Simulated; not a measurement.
# Sb2Mg2Yb, a composed functional: a self-consistent calculation at fixed positions

Program: an electronic-structure code (development build), plane waves with its own PAW datasets. The cell is a crystal's, with a point defect. It was generated, and needn't be a real material.

## Input

Lengths are in Å, energies in eV and positions fractional. Keys for the starting density, mixing and convergence are left out.

```yaml
crystal:
  lattice:
    - [4.590166, 0.09473, -0.072559]
    - [-2.213044, 3.917733, 0.03943]
    - [-0.117655, 0.005898, 7.503756]
  atoms:
    - { symbol: Sb, position: [0.680862, 0.287193, 0.257725] }
    - { symbol: Sb, position: [0.360923, 0.681421, 0.765592] }
    - { symbol: Mg, position: [0.980963, 0.995908, 0.003742] }
    - { symbol: Yb, position: [0.653065, 0.307968, 0.640888] }
    - { symbol: Mg, position: [0.338895, 0.682784, 0.342761] }
kpoints:
  mp_grid: { grid: [3, 3, 1], shift: [0, 0, 0] }
magnetization:
  spin_polarized: false
scf:
  occupations: { method: fermi_dirac }
hamiltonian:
  pseudopotentials: { kind: paw }
  xc:
    exchange: hjs_pbesol
    correlation: pbesol
    exx: { coeff: 0.275, omega: 0.275 }
basis:
  ecutwfc: 420
```

## Result

The hybrid ran on the mesh above. Its free energy and density were then corrected to a 5×5×3 mesh, by adding the change that a PBEsol run showed between the two meshes.

- Free energy: -30414.2863 eV per cell, -6082.8573 eV per atom (its zero depends on the PAW datasets)
- Valence electrons: 74
- k-points at the start of the run: 5
- Spin: not polarised

Electrons near each atom are the smooth valence density's integral over a sphere (radii in Å: Sb 1.40, Mg 1.40, Yb 1.40). The spheres may overlap, only waves up to 11 Å⁻¹ are summed, and the values aren't ionic charges.

| Atom | Electrons |
|---|---|
| Sb 1 | 13.36 |
| Sb 2 | 13.40 |
| Mg 3 | 8.63 |
| Yb 4 | 22.35 |
| Mg 5 | 9.03 |

Long-wave Fourier components of the smooth valence density, as its integral over the cell times exp(-iG·r), in electrons:

| h k l | d, Å | Re | Im |
|---|---|---|---|
| 0 0 1 | 7.501 | -9.29 | 9.32 |
| 1 0 0 | 4.042 | -19.1 | 11.5 |
| 0 1 0 | 3.963 | -9.22 | -11.0 |
| 1 -1 0 | 3.900 | -20.4 | -5.20 |
| 0 0 2 | 3.751 | -20.0 | -8.24 |
| 1 0 -1 | 3.598 | 15.6 | 0.89 |
| 1 0 1 | 3.520 | 15.9 | -13.2 |
| 0 1 1 | 3.507 | 12.7 | 4.00 |
| 1 -1 -1 | 3.501 | 14.7 | 8.70 |
| 0 1 -1 | 3.500 | 13.1 | 12.8 |
| 1 -1 1 | 3.421 | 17.5 | 6.89 |
| 1 0 -2 | 2.786 | 0.10 | -4.58 |
| 1 -1 -2 | 2.742 | 38.5 | -4.81 |
| 0 1 2 | 2.727 | -6.55 | 3.02 |

This state isn't known to be the ground state.
